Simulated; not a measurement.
# O2H2Li2, PBE: a self-consistent calculation at fixed positions

Program: an electronic-structure code (development build), plane waves with its own PAW datasets. The cell matches entry 9008958 of the Crystallography Open Database, at 0.978 times its volume per atom.

## Input

Lengths are in Å, energies in eV and positions fractional. Keys for the starting density, mixing and convergence are left out.

```yaml
crystal:
  lattice:
    - [3.519494, 0.0, 0.0]
    - [0.0, 3.519494, 0.0]
    - [0.0, 0.0, 4.301604]
  atoms:
    - { symbol: O, position: [0.0, 0.5, 0.1941] }
    - { symbol: O, position: [0.5, 0.0, 0.8059] }
    - { symbol: H, position: [0.0, 0.5, 0.4072] }
    - { symbol: H, position: [0.5, 0.0, 0.5928] }
    - { symbol: Li, position: [0.0, 0.0, 0.0] }
    - { symbol: Li, position: [0.5, 0.5, 0.0] }
kpoints:
  mp_grid: { grid: [5, 5, 4], shift: [0.0, 0.0, 0.5] }
magnetization:
  spin_polarized: false
scf:
  occupations: { method: fermi_dirac, width: 0.023 }
  lower_state_search: "off"
hamiltonian:
  pseudopotentials: { kind: paw }
  xc: pbe
basis:
  ecutwfc: 420
```

## Result

- Free energy: -1580.2316 eV per cell, -263.3719 eV per atom (its zero depends on the PAW datasets)
- Energy extrapolated to zero smearing: -1580.2316 eV per cell
- Valence electrons: 20
- k-points at the start of the run: 12
- Spin: not polarised

Electrons near each atom are the smooth valence density's integral over a sphere (radii in Å: O 0.95, H 0.66, Li 1.40). The spheres may overlap, only waves up to 11 Å⁻¹ are summed, and the values aren't ionic charges.

| Atom | Electrons |
|---|---|
| O 1 | 5.93 |
| O 2 | 5.93 |
| H 3 | 1.20 |
| H 4 | 1.20 |
| Li 5 | 3.82 |
| Li 6 | 3.82 |

Long-wave Fourier components of the smooth valence density, as its integral over the cell times exp(-iG·r), in electrons:

| h k l | d, Å | Re | Im |
|---|---|---|---|
| 0 0 1 | 4.302 | 7.12 | 0.00 |
| 0 1 1 | 2.724 | 0.00 | 8.67 |
| 0 1 -1 | 2.724 | 0.00 | -8.67 |
| 1 0 1 | 2.724 | 0.00 | -8.67 |
| 1 0 -1 | 2.724 | 0.00 | 8.67 |
| 1 1 0 | 2.489 | -5.27 | 0.00 |
| 1 -1 0 | 2.489 | -5.27 | 0.00 |
| 1 1 1 | 2.154 | 1.46 | 0.00 |
| 1 1 -1 | 2.154 | 1.46 | 0.00 |
| 1 -1 1 | 2.154 | 1.46 | 0.00 |
| 1 -1 -1 | 2.154 | 1.46 | 0.00 |
| 0 0 2 | 2.151 | -1.77 | 0.00 |
| 0 1 2 | 1.835 | 0.00 | 2.92 |
| 0 1 -2 | 1.835 | 0.00 | -2.92 |

This state isn't known to be the ground state.
